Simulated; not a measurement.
# RuK2H4, a composed functional: a self-consistent calculation at fixed positions

Program: an electronic-structure code (development build), plane waves with its own PAW datasets. The cell is a known structure type with other elements put in, then strained and with its atoms displaced. It was generated, and needn't be a real material.

## Input

Lengths are in Å, energies in eV and positions fractional. Keys for the starting density, mixing and convergence are left out.

```yaml
crystal:
  lattice:
    - [0.000171, 4.034695, 0.007158]
    - [4.04689, 0.000171, 0.007866]
    - [2.010286, 2.00538, -6.817646]
  atoms:
    - { symbol: Ru, position: [0.007771, 0.004973, 0.000645] }
    - { symbol: K, position: [0.339628, 0.350255, 0.31577] }
    - { symbol: K, position: [0.665717, 0.653524, 0.700304] }
    - { symbol: H, position: [0.124944, 0.128028, 0.709978] }
    - { symbol: H, position: [0.845546, 0.86422, 0.287367] }
    - { symbol: H, position: [0.497109, 0.006097, 0.989839] }
    - { symbol: H, position: [0.008274, 0.499555, 0.004119] }
kpoints:
  mp_grid: { grid: [5, 5, 3], shift: [0.0, 0.5, 0.5] }
magnetization:
  spin_polarized: false
scf:
  occupations: { method: fermi_dirac }
  lower_state_search: "off"
hamiltonian:
  pseudopotentials: { kind: paw }
  xc: { exchange: r2scan, correlation: pbe }
basis:
  ecutwfc: 500
```

## Result

- Free energy: -9039.7944 eV per cell, -1291.3992 eV per atom (its zero depends on the PAW datasets)
- Energy extrapolated to zero smearing: -9039.7904 eV per cell
- Valence electrons: 38
- k-points at the start of the run: 38
- Spin: not polarised

Electrons near each atom are the smooth valence density's integral over a sphere (radii in Å: Ru 1.40, K 1.40, H 0.66). The spheres may overlap, only waves up to 11 Å⁻¹ are summed, and the values aren't ionic charges.

| Atom | Electrons |
|---|---|
| Ru 1 | 14.77 |
| K 2 | 7.84 |
| K 3 | 7.85 |
| H 4 | 0.63 |
| H 5 | 0.63 |
| H 6 | 0.62 |
| H 7 | 0.62 |

Long-wave Fourier components of the smooth valence density, as its integral over the cell times exp(-iG·r), in electrons:

| h k l | d, Å | Re | Im |
|---|---|---|---|
| 0 0 1 | 6.825 | 10.5 | 0.26 |
| 0 1 0 | 3.884 | 5.75 | -0.30 |
| 0 1 1 | 3.876 | 5.82 | 0.08 |
| 1 0 0 | 3.873 | 6.40 | -0.45 |
| 1 0 1 | 3.865 | 5.16 | -0.16 |
| 0 0 2 | 3.413 | 2.12 | 0.79 |
| 0 1 -1 | 3.030 | 18.1 | 0.01 |
| 1 0 -1 | 3.024 | 18.2 | -0.21 |
| 0 1 2 | 3.018 | 18.0 | -1.46 |
| 1 0 2 | 3.014 | 17.8 | -2.03 |
| 1 1 1 | 2.857 | 18.9 | -1.37 |
| 1 -1 0 | 2.857 | 18.9 | -0.13 |
| 1 1 0 | 2.641 | 3.37 | -0.58 |
| 1 -1 1 | 2.636 | 4.28 | -0.10 |

This state isn't known to be the ground state.
